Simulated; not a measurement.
# Os2B4, LDA with spin-orbit coupling: a self-consistent calculation at fixed positions

Program: an electronic-structure code (development build), plane waves with its own PAW datasets. The cell is strained, with displaced atoms. It was generated, and needn't be a real material.

## Input

Lengths are in Å, energies in eV and positions fractional. Keys for the starting density, mixing and convergence are left out.

```yaml
crystal:
  lattice:
    - [4.583286, 0.024468, -0.015939]
    - [0.015002, 2.812824, -0.006959]
    - [-0.01387, -0.009877, 4.006587]
  atoms:
    - { symbol: Os, position: [0.990408, 0.981463, 0.167919], spin: 2, spin_axis: [-0.00346, -0.00247, 0.99999] }
    - { symbol: Os, position: [0.491011, 0.455924, 0.850882], spin: 2, spin_axis: [-0.00346, -0.00247, 0.99999] }
    - { symbol: B, position: [0.807333, 0.006948, 0.617685] }
    - { symbol: B, position: [0.208819, 0.978374, 0.640379] }
    - { symbol: B, position: [0.302628, 0.495524, 0.358542] }
    - { symbol: B, position: [0.695293, 0.514681, 0.351146] }
kpoints:
  mp_grid: { grid: [4, 6, 5], shift: [0.0, 0.0, 0.5] }
magnetization:
  noncollinear: true
  spin_orbit: true
scf:
  occupations: { method: fermi_dirac }
hamiltonian:
  pseudopotentials: { kind: paw_fr }
  xc: lda
basis:
  ecutwfc: 420
```

## Result

- Free energy: -22893.0442 eV per cell, -3815.5074 eV per atom (its zero depends on the PAW datasets)
- Energy extrapolated to zero smearing: -22893.0245 eV per cell
- Valence electrons: 44
- k-points at the start of the run: 120
- Spin: spinor wavefunctions, with every site's spin moment under 0.01 μB

Electrons near each atom are the smooth valence density's integral over a sphere (radii in Å: Os 1.40, B 1.15). The spheres may overlap, only waves up to 11 Å⁻¹ are summed, and the values aren't ionic charges.

| Atom | Electrons |
|---|---|
| Os 1 | 15.77 |
| Os 2 | 15.67 |
| B 3 | 3.58 |
| B 4 | 3.63 |
| B 5 | 3.60 |
| B 6 | 3.68 |

Long-wave Fourier components of the smooth valence density, as the integral over the cell of the density times exp(-iG·r), in electrons:

| h k l | d, Å | Re | Im |
|---|---|---|---|
| 1 0 0 | 4.583 | -0.12 | -0.03 |
| 0 0 1 | 4.006 | 7.36 | -1.00 |
| 1 0 -1 | 3.027 | -2.09 | 13.9 |
| 1 0 1 | 3.006 | 0.16 | -14.0 |
| 0 1 0 | 2.813 | 0.24 | -1.15 |
| 1 1 0 | 2.409 | 14.6 | 3.49 |
| 1 -1 0 | 2.386 | 14.6 | -1.90 |
| 0 1 -1 | 2.307 | -2.80 | 7.45 |
| 0 1 1 | 2.297 | 1.44 | -8.92 |
| 2 0 0 | 2.292 | 10.2 | 1.66 |
| 1 1 -1 | 2.071 | 5.61 | 1.87 |
| 1 1 1 | 2.057 | 4.43 | 0.94 |
| 1 -1 1 | 2.050 | 5.92 | -1.54 |
| 1 -1 -1 | 2.050 | 4.40 | -0.24 |

This state isn't known to be the ground state.
